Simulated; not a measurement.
# SiLiGaSr2H2Br2, r2SCAN: a self-consistent calculation at fixed positions

Program: an electronic-structure code (development build), plane waves with its own PAW datasets. The cell is a stack of two films. It was generated, and needn't be a real material.

## Input

Lengths are in Å, energies in eV and positions fractional. Keys for the starting density, mixing and convergence are left out.

```yaml
crystal:
  lattice:
    - [4.243792, -0.022822, 0.040639]
    - [-0.035672, 6.745738, -0.031193]
    - [0.069008, -0.033888, 7.301481]
  atoms:
    - { symbol: Si, position: [0.429489, 0.919687, 0.136902] }
    - { symbol: Li, position: [0.477278, 0.398249, 0.135949] }
    - { symbol: Ga, position: [0.967049, 0.673793, 0.161031] }
    - { symbol: Sr, position: [0.672078, 0.923768, 0.804967] }
    - { symbol: Sr, position: [0.179917, 0.613088, 0.4936] }
    - { symbol: H, position: [0.163038, 0.796401, 0.784289] }
    - { symbol: H, position: [0.637442, 0.796439, 0.476987] }
    - { symbol: Br, position: [0.671866, 0.448021, 0.791458] }
    - { symbol: Br, position: [0.224397, 0.109201, 0.49143] }
kpoints:
  mp_grid: { grid: [4, 3, 3], shift: [0.0, 0.0, 0.0] }
magnetization:
  spin_polarized: false
scf:
  occupations: { method: fermi_dirac, width: 0.1144 }
  lower_state_search: "off"
hamiltonian:
  pseudopotentials: { kind: paw }
  xc: r2scan
basis:
  ecutwfc: 500
```

## Result

- Free energy: -17366.4330 eV per cell, -1929.6037 eV per atom (its zero depends on the PAW datasets)
- Energy extrapolated to zero smearing: -17366.3972 eV per cell
- Valence electrons: 56
- k-points at the start of the run: 19
- Spin: not polarised

Electrons near each atom are the smooth valence density's integral over a sphere (radii in Å: Si 1.40, Li 1.40, Ga 1.40, Sr 1.40, H 0.66, Br 1.40). The spheres may overlap, only waves up to 11 Å⁻¹ are summed, and the values aren't ionic charges.

| Atom | Electrons |
|---|---|
| Si 1 | 3.00 |
| Li 2 | 2.41 |
| Ga 3 | 11.96 |
| Sr 4 | 8.11 |
| Sr 5 | 8.09 |
| H 6 | 0.67 |
| H 7 | 0.64 |
| Br 8 | 6.13 |
| Br 9 | 6.08 |

Long-wave Fourier components of the smooth valence density, as its integral over the cell times exp(-iG·r), in electrons:

| h k l | d, Å | Re | Im |
|---|---|---|---|
| 0 0 1 | 7.300 | -0.59 | -0.69 |
| 0 1 0 | 6.745 | -4.18 | 15.9 |
| 0 1 -1 | 4.977 | -6.48 | -1.80 |
| 0 1 1 | 4.932 | 5.56 | 9.28 |
| 1 0 0 | 4.243 | 4.62 | 0.33 |
| 1 0 1 | 3.699 | -7.59 | 1.47 |
| 0 0 2 | 3.650 | -3.11 | -5.78 |
| 1 0 -1 | 3.639 | 5.59 | 20.8 |
| 1 -1 0 | 3.609 | -4.39 | -8.75 |
| 1 1 0 | 3.575 | -8.03 | 10.2 |
| 0 2 0 | 3.373 | 1.63 | -6.22 |
| 1 -1 1 | 3.262 | -8.62 | -3.36 |
| 1 1 1 | 3.225 | 3.22 | 6.78 |
| 0 1 -2 | 3.223 | -5.25 | -9.04 |

This state isn't known to be the ground state.
